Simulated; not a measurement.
# Pd, PBE: a self-consistent calculation at fixed positions

Program: an electronic-structure code (development build), plane waves with its own PAW datasets. The system is an isolated atom, molecule or cluster in a periodic box.

## Input

Lengths are in Å, energies in eV and positions fractional. Keys for the starting density, mixing and convergence are left out.

```yaml
crystal:
  lattice:
    - [5.545034, 0.0, 0.0]
    - [0.0, 5.613928, 0.0]
    - [0.0, 0.0, 8.30386]
  atoms:
    - { symbol: Pd, position: [0.438202, 0.287899, 0.470586] }
kpoints:
  mp_grid: { grid: [1, 1, 1], shift: [0.0, 0.0, 0.0] }
magnetization:
  spin_polarized: false
scf:
  occupations: { method: fermi_dirac }
  lower_state_search: "off"
hamiltonian:
  pseudopotentials: { kind: paw }
  xc: pbe
basis:
  ecutwfc: 420
```

## Result

- Free energy: -6969.2636 eV per cell, -6969.2636 eV per atom (its zero depends on the PAW datasets)
- Energy extrapolated to zero smearing: -6969.1849 eV per cell
- Valence electrons: 18
- k-points at the start of the run: 1
- Spin: not polarised

Electrons near each atom are the smooth valence density's integral over a sphere (radii in Å: Pd 1.40). The spheres may overlap, only waves up to 11 Å⁻¹ are summed, and the values aren't ionic charges.

| Atom | Electrons |
|---|---|
| Pd 1 | 16.93 |

Long-wave Fourier components of the smooth valence density, as its integral over the cell times exp(-iG·r), in electrons:

| h k l | d, Å | Re | Im |
|---|---|---|---|
| 0 0 1 | 8.304 | -16.6 | -3.11 |
| 0 1 0 | 5.614 | -3.71 | -15.3 |
| 1 0 0 | 5.545 | -14.5 | -5.94 |
| 0 1 1 | 4.651 | 0.79 | 14.9 |
| 0 1 -1 | 4.651 | 6.11 | 13.6 |
| 1 0 1 | 4.611 | 12.5 | 8.05 |
| 1 0 -1 | 4.611 | 14.5 | 3.00 |
| 0 0 2 | 4.152 | 13.3 | 5.17 |
| 1 1 0 | 3.945 | -2.08 | 13.7 |
| 1 -1 0 | 3.945 | 8.14 | -11.2 |
| 1 1 1 | 3.563 | 4.34 | -12.5 |
| 1 1 -1 | 3.563 | -0.46 | -13.2 |
| 1 -1 1 | 3.563 | -9.56 | 9.08 |
| 1 -1 -1 | 3.563 | -5.64 | 11.9 |

This state isn't known to be the ground state.
